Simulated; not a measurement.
# Sr2Pt6Al3, PBE: a self-consistent calculation at fixed positions

Program: an electronic-structure code (development build), plane waves with its own PAW datasets. The cell is a crystal's, with a point defect. It was generated, and needn't be a real material.

## Input

Lengths are in Å, energies in eV and positions fractional. Keys for the starting density, mixing and convergence are left out.

```yaml
crystal:
  lattice:
    - [5.538026, 0.161918, -0.074291]
    - [-2.679871, 4.729012, 3.945742]
    - [2.577703, -4.663438, 3.788863]
  atoms:
    - { symbol: Sr, position: [0.991659, 0.020166, 0.005019] }
    - { symbol: Sr, position: [0.992832, 0.47988, 0.507253] }
    - { symbol: Pt, position: [0.535853, 0.29414, 0.259399] }
    - { symbol: Pt, position: [0.48715, 0.737028, 0.746332] }
    - { symbol: Pt, position: [0.49591, 0.513106, 0.004201] }
    - { symbol: Pt, position: [0.521218, 0.013268, 0.480662] }
    - { symbol: Pt, position: [0.01052, 0.498266, 0.001232] }
    - { symbol: Pt, position: [0.998934, 0.007077, 0.496135] }
    - { symbol: Al, position: [0.647909, 0.663844, 0.340957] }
    - { symbol: Al, position: [0.676422, 0.183191, 0.841929] }
    - { symbol: Al, position: [0.355529, 0.367608, 0.68157] }
kpoints:
  mp_grid: { grid: [4, 3, 3], shift: [0.0, 0.0, 0.0] }
magnetization:
  spin_polarized: false
scf:
  occupations: { method: fermi_dirac }
  lower_state_search: "off"
hamiltonian:
  pseudopotentials: { kind: paw }
  xc: pbe
basis:
  ecutwfc: 420
```

## Result

- Free energy: -83847.2475 eV per cell, -7622.4770 eV per atom (its zero depends on the PAW datasets)
- Energy extrapolated to zero smearing: -83847.1972 eV per cell
- Valence electrons: 137
- k-points at the start of the run: 19
- Spin: not polarised

Electrons near each atom are the smooth valence density's integral over a sphere (radii in Å: Sr 1.40, Pt 1.40, Al 1.40). The spheres may overlap, only waves up to 11 Å⁻¹ are summed, and the values aren't ionic charges.

| Atom | Electrons |
|---|---|
| Sr 1 | 8.09 |
| Sr 2 | 8.15 |
| Pt 3 | 17.31 |
| Pt 4 | 17.24 |
| Pt 5 | 17.31 |
| Pt 6 | 17.09 |
| Pt 7 | 17.19 |
| Pt 8 | 17.01 |
| Al 9 | 2.98 |
| Al 10 | 2.59 |
| Al 11 | 3.05 |

Long-wave Fourier components of the smooth valence density, as its integral over the cell times exp(-iG·r), in electrons:

| h k l | d, Å | Re | Im |
|---|---|---|---|
| 0 1 0 | 6.061 | -7.22 | -3.94 |
| 0 0 1 | 5.954 | -2.05 | -0.90 |
| 1 0 0 | 4.911 | -17.5 | 4.99 |
| 0 1 -1 | 4.771 | -17.5 | 1.50 |
| 1 -1 1 | 4.666 | -17.5 | 0.95 |
| 1 -1 0 | 4.557 | 2.08 | 6.13 |
| 1 0 1 | 4.440 | 6.79 | -2.05 |
| 0 1 1 | 3.866 | -62.9 | 3.03 |
| 1 0 -1 | 3.359 | -3.28 | -3.47 |
| 1 1 0 | 3.348 | 8.22 | 0.04 |
| 1 -2 1 | 3.235 | 3.71 | -0.14 |
| 1 -1 2 | 3.160 | 1.11 | 1.57 |
| 1 -1 -1 | 3.060 | 30.3 | 2.09 |
| 0 2 0 | 3.031 | 31.8 | -0.57 |

This state isn't known to be the ground state.
